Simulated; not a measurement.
# Au2Ca2In4, a composed functional: a self-consistent calculation at fixed positions

Program: an electronic-structure code (development build), plane waves with its own PAW datasets. The cell is a known structure type with other elements put in, at an estimated volume. It was generated, and needn't be a real material.

## Input

Lengths are in Å, energies in eV and positions fractional. Keys for the starting density, mixing and convergence are left out.

```yaml
crystal:
  lattice:
    - [4.499467, 0.0, 0.0]
    - [2.249733, -5.409084, 0.0]
    - [0.0, 0.0, -7.545369]
  atoms:
    - { symbol: Au, position: [0.788, 0.424, 0.75] }
    - { symbol: Au, position: [0.212, 0.576, 0.25] }
    - { symbol: Ca, position: [0.067, 0.866, 0.75] }
    - { symbol: Ca, position: [0.933, 0.134, 0.25] }
    - { symbol: In, position: [0.359, 0.282, 0.95] }
    - { symbol: In, position: [0.641, 0.718, 0.45] }
    - { symbol: In, position: [0.641, 0.718, 0.05] }
    - { symbol: In, position: [0.359, 0.282, 0.55] }
kpoints:
  mp_grid: { grid: [4, 4, 3], shift: [0.0, 0.0, 0.0] }
magnetization:
  spin_polarized: false
scf:
  occupations: { method: cold, width: 0.0211 }
  lower_state_search: "off"
hamiltonian:
  pseudopotentials: { kind: paw }
  xc:
    exchange: { pbe: { weight: 1.0, kappa: 1.257, mu: 0.2716 } }
    correlation: pbe
basis:
  ecutwfc: 420
```

## Result

- Free energy: -52759.8006 eV per cell, -6594.9751 eV per atom (its zero depends on the PAW datasets)
- Energy extrapolated to zero smearing: -52759.8008 eV per cell
- Valence electrons: 110
- k-points at the start of the run: 14
- Spin: not polarised

Electrons near each atom are the smooth valence density's integral over a sphere (radii in Å: Au 1.40, Ca 1.40, In 1.40). The spheres may overlap, only waves up to 11 Å⁻¹ are summed, and the values aren't ionic charges.

| Atom | Electrons |
|---|---|
| Au 1 | 17.99 |
| Au 2 | 17.99 |
| Ca 3 | 8.44 |
| Ca 4 | 8.44 |
| In 5 | 11.56 |
| In 6 | 11.56 |
| In 7 | 11.56 |
| In 8 | 11.56 |

Long-wave Fourier components of the smooth valence density, as its integral over the cell times exp(-iG·r), in electrons:

| h k l | d, Å | Re | Im |
|---|---|---|---|
| 0 1 0 | 5.409 | -26.8 | 0.00 |
| 0 1 1 | 4.396 | 14.9 | 0.00 |
| 0 1 -1 | 4.396 | -14.9 | 0.00 |
| 1 0 0 | 4.154 | -4.44 | 0.00 |
| 1 1 0 | 4.154 | -4.44 | 0.00 |
| 0 0 2 | 3.773 | -11.9 | 0.00 |
| 1 0 1 | 3.639 | -12.8 | 0.00 |
| 1 0 -1 | 3.639 | 12.8 | 0.00 |
| 1 1 1 | 3.639 | 12.8 | 0.00 |
| 1 1 -1 | 3.639 | -12.8 | 0.00 |
| 0 1 2 | 3.094 | 8.78 | 0.00 |
| 0 1 -2 | 3.094 | 8.78 | 0.00 |
| 1 2 0 | 2.814 | 13.9 | 0.00 |
| 1 -1 0 | 2.814 | 13.9 | 0.00 |

This state isn't known to be the ground state.
